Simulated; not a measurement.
# ErGa2Co3, HSE06: a self-consistent calculation at fixed positions

Program: an electronic-structure code (development build), plane waves with its own PAW datasets. The cell is a known structure type with other elements put in, at an estimated volume. It was generated, and needn't be a real material.

## Input

Lengths are in Å, energies in eV and positions fractional. Keys for the starting density, mixing and convergence are left out.

```yaml
crystal:
  lattice:
    - [2.727736, 4.724574, 0.0]
    - [-2.727736, 4.724574, 0.0]
    - [0.0, 0.0, 3.295515]
  atoms:
    - { symbol: Er, position: [0.0, 0.0, 0.0] }
    - { symbol: Ga, position: [0.3333, 0.3334, 0.0] }
    - { symbol: Ga, position: [0.6666, 0.6667, 0.0] }
    - { symbol: Co, position: [0.5, 0.5, 0.5] }
    - { symbol: Co, position: [0.5, 0.0, 0.5] }
    - { symbol: Co, position: [0.0, 0.5, 0.5] }
kpoints:
  mp_grid: { grid: [2, 2, 3], shift: [0, 0, 0] }
magnetization:
  spin_polarized: false
scf:
  occupations: { method: fermi_dirac, width: 0.0136 }
hamiltonian:
  pseudopotentials: { kind: paw }
  xc: hse06
basis:
  ecutwfc: 420
```

## Result

The hybrid ran on the mesh above. Its free energy and density were then corrected to a 4×4×6 mesh, by adding the change that a PBE run showed between the two meshes.

- Free energy: -35022.2179 eV per cell, -5837.0363 eV per atom (its zero depends on the PAW datasets)
- Valence electrons: 99
- Spin: not polarised

Electrons near each atom are the smooth valence density's integral over a sphere (radii in Å: Er 1.40, Ga 1.40, Co 1.39). The spheres may overlap, only waves up to 11 Å⁻¹ are summed, and the values aren't ionic charges.

| Atom | Electrons |
|---|---|
| Er 1 | 20.08 |
| Ga 2 | 12.79 |
| Ga 3 | 12.79 |
| Co 4 | 17.08 |
| Co 5 | 17.06 |
| Co 6 | 17.08 |

Long-wave Fourier components of the smooth valence density, as its integral over the cell times exp(-iG·r), in electrons:

| h k l | d, Å | Re | Im |
|---|---|---|---|
| 0 1 0 | 4.725 | -7.91 | 0.00 |
| 1 0 0 | 4.725 | -7.86 | 0.00 |
| 1 1 0 | 4.725 | -7.86 | 0.00 |
| 0 0 1 | 3.296 | -5.21 | 0.00 |
| 1 -1 0 | 2.728 | 18.8 | 0.01 |
| 1 2 0 | 2.728 | 18.8 | -0.01 |
| 2 1 0 | 2.728 | 18.8 | 0.01 |
| 0 1 1 | 2.703 | 17.0 | 0.00 |
| 0 1 -1 | 2.703 | 17.0 | 0.00 |
| 1 0 1 | 2.703 | 17.1 | 0.00 |
| 1 0 -1 | 2.703 | 17.1 | 0.00 |
| 1 1 1 | 2.703 | 17.1 | 0.00 |
| 1 1 -1 | 2.703 | 17.1 | 0.00 |
| 0 2 0 | 2.362 | 37.2 | 0.01 |

A later search on this cell and these settings reached a lower state, so the state above isn't the ground state.
